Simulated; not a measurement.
# SrRh2As2, r2SCAN: a self-consistent calculation at fixed positions

Program: an electronic-structure code (development build), plane waves with its own PAW datasets. The cell is a known structure type with other elements put in, then strained and with its atoms displaced. It was generated, and needn't be a real material.

## Input

Lengths are in Å, energies in eV and positions fractional. Keys for the starting density, mixing and convergence are left out.

```yaml
crystal:
  lattice:
    - [-2.864235, 2.808821, 0.026749]
    - [-0.055873, 2.811947, 6.30531]
    - [2.813521, 2.757549, -0.000938]
  atoms:
    - { symbol: Sr, position: [0.99751, 0.001714, 0.016988] }
    - { symbol: Rh, position: [0.729618, 0.498211, 0.237952] }
    - { symbol: Rh, position: [0.250195, 0.499246, 0.760929] }
    - { symbol: As, position: [0.654838, 0.72774, 0.621755] }
    - { symbol: As, position: [0.379885, 0.27769, 0.353033] }
kpoints:
  mp_grid: { grid: [5, 3, 5], shift: [0.5, 0.0, 0.5] }
magnetization:
  spin_polarized: false
scf:
  occupations: { method: fermi_dirac, width: 0.0433 }
  lower_state_search: "off"
hamiltonian:
  pseudopotentials: { kind: paw }
  xc: r2scan
basis:
  ecutwfc: 500
```

## Result

- Free energy: -26119.0328 eV per cell, -5223.8066 eV per atom (its zero depends on the PAW datasets)
- Energy extrapolated to zero smearing: -26119.0242 eV per cell
- Valence electrons: 74
- k-points at the start of the run: 38
- Spin: not polarised

Electrons near each atom are the smooth valence density's integral over a sphere (radii in Å: Sr 1.40, Rh 1.40, As 1.40). The spheres may overlap, only waves up to 11 Å⁻¹ are summed, and the values aren't ionic charges.

| Atom | Electrons |
|---|---|
| Sr 1 | 8.03 |
| Rh 2 | 16.54 |
| Rh 3 | 16.53 |
| As 4 | 14.40 |
| As 5 | 14.50 |

Long-wave Fourier components of the smooth valence density, as its integral over the cell times exp(-iG·r), in electrons:

| h k l | d, Å | Re | Im |
|---|---|---|---|
| 0 1 0 | 6.292 | -26.6 | -0.26 |
| 1 1 0 | 3.836 | -7.29 | 2.03 |
| 1 0 0 | 3.807 | -10.7 | 1.61 |
| 0 0 1 | 3.759 | -7.60 | -1.83 |
| 0 1 1 | 3.759 | -10.7 | -1.61 |
| 0 2 0 | 3.146 | 7.24 | 0.94 |
| 1 2 0 | 2.918 | 19.5 | -2.53 |
| 1 -1 0 | 2.880 | 22.2 | -1.33 |
| 0 1 -1 | 2.872 | 19.2 | -1.16 |
| 0 2 1 | 2.871 | 22.7 | 0.22 |
| 1 0 -1 | 2.838 | 2.90 | -4.37 |
| 1 1 1 | 2.783 | 3.44 | -2.83 |
| 1 1 -1 | 2.597 | 20.1 | 2.22 |
| 1 -1 -1 | 2.578 | 19.2 | 2.02 |

This state isn't known to be the ground state.
